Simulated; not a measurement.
# F2Sr2Se2Cu2, r2SCAN: a self-consistent calculation at fixed positions

Program: an electronic-structure code (development build), plane waves with its own PAW datasets. The cell matches entry 1528748 of the Crystallography Open Database, at 1.002 times its volume per atom.

## Input

Lengths are in Å, energies in eV and positions fractional. Keys for the starting density, mixing and convergence are left out.

```yaml
crystal:
  lattice:
    - [4.06567983, 0.0, 0.0]
    - [0.0, 4.06567983, 0.0]
    - [0.0, 0.0, 8.84783192]
  atoms:
    - { symbol: F, position: [0.25, 0.75, 0.5] }
    - { symbol: F, position: [0.75, 0.25, 0.5] }
    - { symbol: Sr, position: [0.25, 0.25, 0.1601] }
    - { symbol: Sr, position: [0.75, 0.75, 0.8399] }
    - { symbol: Se, position: [0.25, 0.25, 0.6708] }
    - { symbol: Se, position: [0.75, 0.75, 0.3292] }
    - { symbol: Cu, position: [0.25, 0.75, 0.0] }
    - { symbol: Cu, position: [0.75, 0.25, 0.0] }
kpoints:
  mp_grid: { grid: [5, 5, 2], shift: [0.5, 0.5, 0.0] }
magnetization:
  spin_polarized: false
scf:
  occupations: { method: fermi_dirac }
hamiltonian:
  pseudopotentials: { kind: paw }
  xc: r2scan
basis:
  ecutwfc: 500
```

## Result

- Free energy: -32940.8798 eV per cell, -4117.6100 eV per atom (its zero depends on the PAW datasets)
- Energy extrapolated to zero smearing: -32940.7394 eV per cell
- Valence electrons: 104
- k-points at the start of the run: 12
- Spin: not polarised

Electrons near each atom are the smooth valence density's integral over a sphere (radii in Å: F 0.96, Sr 1.40, Se 1.40, Cu 1.40). The spheres may overlap, only waves up to 11 Å⁻¹ are summed, and the values aren't ionic charges.

| Atom | Electrons |
|---|---|
| F 1 | 6.59 |
| F 2 | 6.59 |
| Sr 3 | 8.40 |
| Sr 4 | 8.40 |
| Se 5 | 14.64 |
| Se 6 | 14.64 |
| Cu 7 | 18.71 |
| Cu 8 | 18.71 |

Long-wave Fourier components of the smooth valence density, as its integral over the cell times exp(-iG·r), in electrons:

| h k l | d, Å | Re | Im |
|---|---|---|---|
| 0 0 1 | 8.848 | 18.0 | 0.00 |
| 0 0 2 | 4.424 | 25.9 | 0.00 |
| 0 1 1 | 3.694 | 11.8 | 0.00 |
| 0 1 -1 | 3.694 | -11.8 | 0.00 |
| 1 0 1 | 3.694 | 11.8 | 0.00 |
| 1 0 -1 | 3.694 | -11.8 | 0.00 |
| 0 1 2 | 2.994 | -26.3 | 0.00 |
| 0 1 -2 | 2.994 | 26.3 | 0.00 |
| 1 0 2 | 2.994 | -26.3 | 0.00 |
| 1 0 -2 | 2.994 | 26.3 | 0.00 |
| 0 0 3 | 2.949 | 30.4 | 0.00 |
| 1 1 0 | 2.875 | 9.65 | 0.00 |
| 1 -1 0 | 2.875 | -9.65 | 0.00 |
| 1 1 1 | 2.734 | 22.6 | 0.00 |

This state isn't known to be the ground state.
